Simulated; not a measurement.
# CoPt2Cr, PBE: a self-consistent calculation at fixed positions

Program: an electronic-structure code (development build), plane waves with its own PAW datasets. The cell is strained, with displaced atoms. It was generated, and needn't be a real material.

## Input

Lengths are in Å, energies in eV and positions fractional. Keys for the starting density, mixing and convergence are left out.

```yaml
crystal:
  lattice:
    - [3.7404, 0.005936, 0.004297]
    - [0.005936, 3.750728, -0.005602]
    - [0.004214, -0.005495, 3.679047]
  atoms:
    - { symbol: Co, position: [0.460411, 0.517454, 0.030951] }
    - { symbol: Pt, position: [0.977532, 0.522457, 0.505681] }
    - { symbol: Pt, position: [0.484884, 0.977299, 0.487973] }
    - { symbol: Cr, position: [0.986996, 0.002522, 0.000644] }
kpoints:
  mp_grid: { grid: [5, 5, 5], shift: [0.5, 0.5, 0.5] }
magnetization:
  spin_polarized: false
scf:
  occupations: { method: fermi_dirac }
  lower_state_search: "off"
hamiltonian:
  pseudopotentials: { kind: paw }
  xc: pbe
basis:
  ecutwfc: 420
```

## Result

- Free energy: -33549.7159 eV per cell, -8387.4290 eV per atom (its zero depends on the PAW datasets)
- Energy extrapolated to zero smearing: -33549.5879 eV per cell
- Valence electrons: 67
- k-points at the start of the run: 63
- Spin: not polarised

Electrons near each atom are the smooth valence density's integral over a sphere (radii in Å: Co 1.39, Pt 1.40, Cr 1.40). The spheres may overlap, only waves up to 11 Å⁻¹ are summed, and the values aren't ionic charges.

| Atom | Electrons |
|---|---|
| Co 1 | 17.10 |
| Pt 2 | 17.35 |
| Pt 3 | 17.38 |
| Cr 4 | 13.71 |

Long-wave Fourier components of the smooth valence density, as its integral over the cell times exp(-iG·r), in electrons:

| h k l | d, Å | Re | Im |
|---|---|---|---|
| 0 1 0 | 3.751 | -3.17 | 5.00 |
| 1 0 0 | 3.740 | -2.93 | -1.97 |
| 0 0 1 | 3.679 | -1.23 | -3.22 |
| 1 1 0 | 2.653 | 1.39 | -0.04 |
| 1 -1 0 | 2.644 | 0.87 | 2.75 |
| 0 1 -1 | 2.630 | -3.19 | -2.71 |
| 1 0 1 | 2.626 | -3.29 | 0.63 |
| 0 1 1 | 2.623 | -2.59 | -0.36 |
| 1 0 -1 | 2.620 | -1.96 | -5.77 |
| 1 1 -1 | 2.152 | 30.8 | 5.22 |
| 1 1 1 | 2.151 | 31.1 | 1.82 |
| 1 -1 1 | 2.151 | 31.1 | 4.26 |
| 1 -1 -1 | 2.143 | 29.4 | 7.37 |
| 0 2 0 | 1.875 | 25.7 | -2.15 |

This state isn't known to be the ground state.
